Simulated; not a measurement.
# Si2Tb, r2SCAN: a self-consistent calculation at fixed positions

Program: an electronic-structure code (development build), plane waves with its own PAW datasets. The cell is a known structure type with other elements put in, then strained and with its atoms displaced. It was generated, and needn't be a real material.

## Input

Lengths are in Å, energies in eV and positions fractional. Keys for the starting density, mixing and convergence are left out.

```yaml
crystal:
  lattice:
    - [3.776249, 0.023987, 0.00882]
    - [-1.867351, 3.29304, 0.035323]
    - [0.010406, 0.054127, 4.373117]
  atoms:
    - { symbol: Si, position: [0.375944, 0.693368, 0.458876] }
    - { symbol: Si, position: [0.721662, 0.368268, 0.472481] }
    - { symbol: Tb, position: [0.031771, 0.907356, 0.024525], spin: 6.0 }
kpoints:
  mp_grid: { grid: [6, 5, 4], shift: [0.0, 0.5, 0.5] }
magnetization:
  spin_polarized: true
scf:
  occupations: { method: cold, width: 0.0123 }
hamiltonian:
  pseudopotentials: { kind: paw }
  xc: r2scan
basis:
  ecutwfc: 500
```

## Result

- Free energy: -11235.4630 eV per cell, -3745.1543 eV per atom (its zero depends on the PAW datasets)
- Energy extrapolated to zero smearing: -11235.4630 eV per cell
- Valence electrons: 27
- k-points at the start of the run: 60
- Spin: collinear
- Total spin moment of the cell: about 5.8 μB

Electrons near each atom are the smooth valence density's integral over a sphere (radii in Å: Si 1.40, Tb 1.40). The spheres may overlap, only waves up to 11 Å⁻¹ are summed, and the values aren't ionic charges. The spin moments are the program's own, from other spheres that don't overlap.

| Atom | Electrons | Spin moment, μB |
|---|---|---|
| Si 1 | 4.06 | -0.03 |
| Si 2 | 4.05 | -0.03 |
| Tb 3 | 16.92 | 5.89 |

Long-wave Fourier components of the smooth valence density, as its integral over the cell times exp(-iG·r), in electrons:

| h k l | d, Å | Re | Im |
|---|---|---|---|
| 0 0 1 | 4.372 | 9.99 | -3.24 |
| 0 1 0 | 3.304 | 8.81 | 7.15 |
| 1 0 0 | 3.296 | 10.8 | -2.04 |
| 1 -1 0 | 3.261 | 7.23 | -8.52 |
| 0 1 1 | 2.667 | 10.4 | 4.34 |
| 1 0 1 | 2.653 | 10.3 | -3.66 |
| 1 -1 -1 | 2.624 | 8.95 | -6.24 |
| 1 0 -1 | 2.612 | 10.8 | -0.79 |
| 0 1 -1 | 2.606 | 8.08 | 6.54 |
| 1 -1 1 | 2.604 | 6.72 | -8.08 |
| 0 0 2 | 2.186 | 8.32 | -2.37 |
| 1 1 0 | 1.913 | 6.50 | 2.70 |
| 1 -2 0 | 1.892 | 1.29 | -6.87 |
| 2 -1 0 | 1.888 | 3.76 | -5.77 |

A later search on this cell and these settings reached a state 2.0 meV per atom lower, so the state above isn't the ground state. An open f shell has many self-consistent states, and a run often ends in a higher one.
